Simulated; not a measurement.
# Se4VMo2, PBE with spin-orbit coupling: a self-consistent calculation at fixed positions

Program: an electronic-structure code (development build), plane waves with its own PAW datasets. The cell is a known structure type with other elements put in, then strained and with its atoms displaced. It was generated, and needn't be a real material.

## Input

Lengths are in Å, energies in eV and positions fractional. Keys for the starting density, mixing and convergence are left out.

```yaml
crystal:
  lattice:
    - [0.039621, 3.471683, -0.017877]
    - [6.254412, 0.072839, 0.030829]
    - [-2.826156, 1.735243, -6.179998]
  atoms:
    - { symbol: Se, position: [0.355467, 0.970913, 0.271946] }
    - { symbol: Se, position: [0.687048, 0.011033, 0.72105] }
    - { symbol: V, position: [0.991792, 0.996641, 0.948797] }
    - { symbol: Se, position: [0.869261, 0.417987, 0.215261] }
    - { symbol: Se, position: [0.048861, 0.560865, 0.811059] }
    - { symbol: Mo, position: [0.18208, 0.710148, 0.49579] }
    - { symbol: Mo, position: [0.726268, 0.314998, 0.53609] }
kpoints:
  mp_grid: { grid: [5, 3, 3], shift: [0.5, 0.0, 0.5] }
magnetization:
  noncollinear: true
  spin_orbit: true
scf:
  occupations: { method: fermi_dirac, width: 0.0927 }
hamiltonian:
  pseudopotentials: { kind: paw_fr }
  xc: pbe
basis:
  ecutwfc: 420
```

## Result

- Free energy: -34705.1139 eV per cell, -4957.8734 eV per atom (its zero depends on the PAW datasets)
- Energy extrapolated to zero smearing: -34705.0068 eV per cell
- Valence electrons: 105
- k-points at the start of the run: 23
- Spin: spinor wavefunctions, with every site's spin moment under 0.01 μB

Electrons near each atom are the smooth valence density's integral over a sphere (radii in Å: Se 1.40, V 1.40, Mo 1.40). The spheres may overlap, only waves up to 11 Å⁻¹ are summed, and the values aren't ionic charges.

| Atom | Electrons |
|---|---|
| Se 1 | 15.04 |
| Se 2 | 15.66 |
| V 3 | 12.47 |
| Se 4 | 15.20 |
| Se 5 | 15.21 |
| Mo 6 | 12.76 |
| Mo 7 | 12.62 |

Long-wave Fourier components of the smooth valence density, as its integral over the cell times exp(-iG·r), in electrons:

| h k l | d, Å | Re | Im |
|---|---|---|---|
| 0 0 1 | 6.157 | -8.75 | 5.18 |
| 0 1 0 | 5.665 | 6.29 | 0.75 |
| 0 1 -1 | 5.483 | 11.5 | -2.87 |
| 0 1 1 | 3.496 | -0.65 | 1.91 |
| 0 1 -2 | 3.368 | 7.27 | -0.49 |
| 1 0 1 | 3.350 | 3.44 | 7.57 |
| 1 0 0 | 3.332 | 18.6 | 7.70 |
| 0 2 -1 | 3.124 | 0.83 | -6.70 |
| 0 0 2 | 3.078 | -17.2 | 4.16 |
| 1 1 0 | 3.064 | 2.55 | 0.56 |
| 1 -1 1 | 3.006 | -0.79 | 8.57 |
| 0 2 0 | 2.833 | 29.8 | 6.22 |
| 1 1 1 | 2.775 | -41.1 | -1.95 |
| 0 2 -2 | 2.741 | -42.1 | -12.0 |

A later search on this cell and these settings reached a state 25 meV per atom lower, so the state above isn't the ground state.
